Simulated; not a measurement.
# Se4Cm2, PBE: a self-consistent calculation at fixed positions

Program: an electronic-structure code (development build), plane waves with its own PAW datasets. The cell is strained, with displaced atoms. It was generated, and needn't be a real material.

## Input

Lengths are in Å, energies in eV and positions fractional. Keys for the starting density, mixing and convergence are left out.

```yaml
crystal:
  lattice:
    - [4.19491, 0.00626, 0.062824]
    - [0.00626, 4.294436, 0.041667]
    - [0.128364, 0.085134, 8.558574]
  atoms:
    - { symbol: Se, position: [0.970479, 0.99135, 0.977017] }
    - { symbol: Se, position: [0.498291, 0.450689, 0.047] }
    - { symbol: Se, position: [0.481321, 0.004452, 0.611111] }
    - { symbol: Se, position: [0.000158, 0.53159, 0.370505] }
    - { symbol: Cm, position: [0.432104, 0.023977, 0.261087] }
    - { symbol: Cm, position: [0.009653, 0.491111, 0.721562] }
kpoints:
  mp_grid: { grid: [4, 4, 2], shift: [0.0, 0.0, 0.5] }
magnetization:
  spin_polarized: false
scf:
  occupations: { method: fermi_dirac }
  lower_state_search: "off"
hamiltonian:
  pseudopotentials: { kind: paw }
  xc: pbe
basis:
  ecutwfc: 420
```

## Result

- Free energy: -54263.1653 eV per cell, -9043.8609 eV per atom (its zero depends on the PAW datasets)
- Energy extrapolated to zero smearing: -54262.4859 eV per cell
- Valence electrons: 100
- k-points at the start of the run: 16
- Spin: not polarised

Electrons near each atom are the smooth valence density's integral over a sphere (radii in Å: Se 1.40, Cm 1.40). The spheres may overlap, only waves up to 11 Å⁻¹ are summed, and the values aren't ionic charges.

| Atom | Electrons |
|---|---|
| Se 1 | 14.89 |
| Se 2 | 14.97 |
| Se 3 | 15.00 |
| Se 4 | 14.99 |
| Cm 5 | 15.48 |
| Cm 6 | 15.36 |

Long-wave Fourier components of the smooth valence density, as its integral over the cell times exp(-iG·r), in electrons:

| h k l | d, Å | Re | Im |
|---|---|---|---|
| 0 0 1 | 8.555 | 3.38 | -3.74 |
| 0 1 0 | 4.294 | 0.78 | -3.69 |
| 0 0 2 | 4.277 | 0.26 | -6.08 |
| 1 0 0 | 4.194 | 0.95 | -5.32 |
| 0 1 1 | 3.868 | 0.80 | -5.33 |
| 1 0 1 | 3.811 | -3.86 | 14.4 |
| 0 1 -1 | 3.808 | 1.43 | -3.07 |
| 1 0 -1 | 3.722 | 3.33 | -6.74 |
| 0 1 2 | 3.060 | -0.62 | -8.37 |
| 1 0 2 | 3.040 | -3.18 | 32.5 |
| 1 1 0 | 3.004 | -19.6 | 4.65 |
| 0 1 -2 | 3.001 | 8.38 | 7.50 |
| 1 -1 0 | 2.996 | -17.9 | -9.66 |
| 1 0 -2 | 2.951 | -0.06 | -19.8 |

This state isn't known to be the ground state.
